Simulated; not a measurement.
# Al11Mn4, PBE: a self-consistent calculation at fixed positions

Program: an electronic-structure code (development build), plane waves with its own PAW datasets. The cell matches entry 2106101 of the Crystallography Open Database, at 1.028 times its volume per atom.

## Input

Lengths are in Å, energies in eV and positions fractional. Keys for the starting density, mixing and convergence are left out.

```yaml
crystal:
  lattice:
    - [5.141633, 0.0, 0.0]
    - [-2.331173, 8.651708, 0.0]
    - [-0.926271, -0.18969, 5.008768]
  atoms:
    - { symbol: Al, position: [0.7196, 0.3702, 0.1802] }
    - { symbol: Al, position: [0.2804, 0.6298, 0.8198] }
    - { symbol: Al, position: [0.0, 0.0, 0.0] }
    - { symbol: Al, position: [0.8932, 0.1242, 0.4833] }
    - { symbol: Al, position: [0.1068, 0.8758, 0.5167] }
    - { symbol: Mn, position: [0.85543, 0.39943, 0.69743] }
    - { symbol: Mn, position: [0.14457, 0.60057, 0.30257] }
    - { symbol: Al, position: [0.1705, 0.3214, 0.0547] }
    - { symbol: Al, position: [0.8295, 0.6786, 0.9453] }
    - { symbol: Al, position: [0.5327, 0.1255, 0.8439] }
    - { symbol: Al, position: [0.4673, 0.8745, 0.1561] }
    - { symbol: Mn, position: [0.38915, 0.13307, 0.33365] }
    - { symbol: Mn, position: [0.61085, 0.86693, 0.66635] }
    - { symbol: Al, position: [0.3316, 0.3717, 0.5738] }
    - { symbol: Al, position: [0.6684, 0.6283, 0.4262] }
kpoints:
  mp_grid: { grid: [4, 2, 4], shift: [0.0, 0.5, 0.5] }
magnetization:
  spin_polarized: false
scf:
  occupations: { method: fermi_dirac }
  lower_state_search: "off"
hamiltonian:
  pseudopotentials: { kind: paw }
  xc: pbe
basis:
  ecutwfc: 420
```

## Result

- Free energy: -21511.5393 eV per cell, -1434.1026 eV per atom (its zero depends on the PAW datasets)
- Energy extrapolated to zero smearing: -21511.4218 eV per cell
- Valence electrons: 93
- k-points at the start of the run: 16
- Spin: not polarised

Electrons near each atom are the smooth valence density's integral over a sphere (radii in Å: Al 1.40, Mn 1.40). The spheres may overlap, only waves up to 11 Å⁻¹ are summed, and the values aren't ionic charges.

| Atom | Electrons |
|---|---|
| Al 1 | 2.34 |
| Al 2 | 2.34 |
| Al 3 | 2.32 |
| Al 4 | 2.20 |
| Al 5 | 2.20 |
| Mn 6 | 14.66 |
| Mn 7 | 14.66 |
| Al 8 | 2.33 |
| Al 9 | 2.33 |
| Al 10 | 2.21 |
| Al 11 | 2.21 |
| Mn 12 | 14.82 |
| Mn 13 | 14.82 |
| Al 14 | 2.33 |
| Al 15 | 2.33 |

Long-wave Fourier components of the smooth valence density, as the integral over the cell of the density times exp(-iG·r), in electrons:

| h k l | d, Å | Re | Im |
|---|---|---|---|
| 0 1 0 | 8.646 | -3.40 | 0.00 |
| 0 0 1 | 5.009 | -19.8 | 0.00 |
| 1 0 0 | 4.879 | -3.65 | 0.00 |
| 1 -1 0 | 4.825 | -23.4 | 0.00 |
| 0 1 -1 | 4.407 | 0.94 | 0.00 |
| 0 2 0 | 4.323 | 4.35 | 0.00 |
| 0 1 1 | 4.264 | -3.98 | 0.00 |
| 1 0 -1 | 3.872 | 33.7 | 0.00 |
| 1 1 0 | 3.839 | -23.4 | 0.00 |
| 1 -1 -1 | 3.796 | 20.9 | 0.00 |
| 1 -2 0 | 3.763 | 36.7 | 0.00 |
| 0 2 -1 | 3.336 | 35.9 | 0.00 |
| 1 1 -1 | 3.319 | -11.6 | 0.00 |
| 1 -1 1 | 3.224 | -7.24 | 0.00 |

This state isn't known to be the ground state. Spin polarisation was switched off, and a magnetic state may lie much lower.
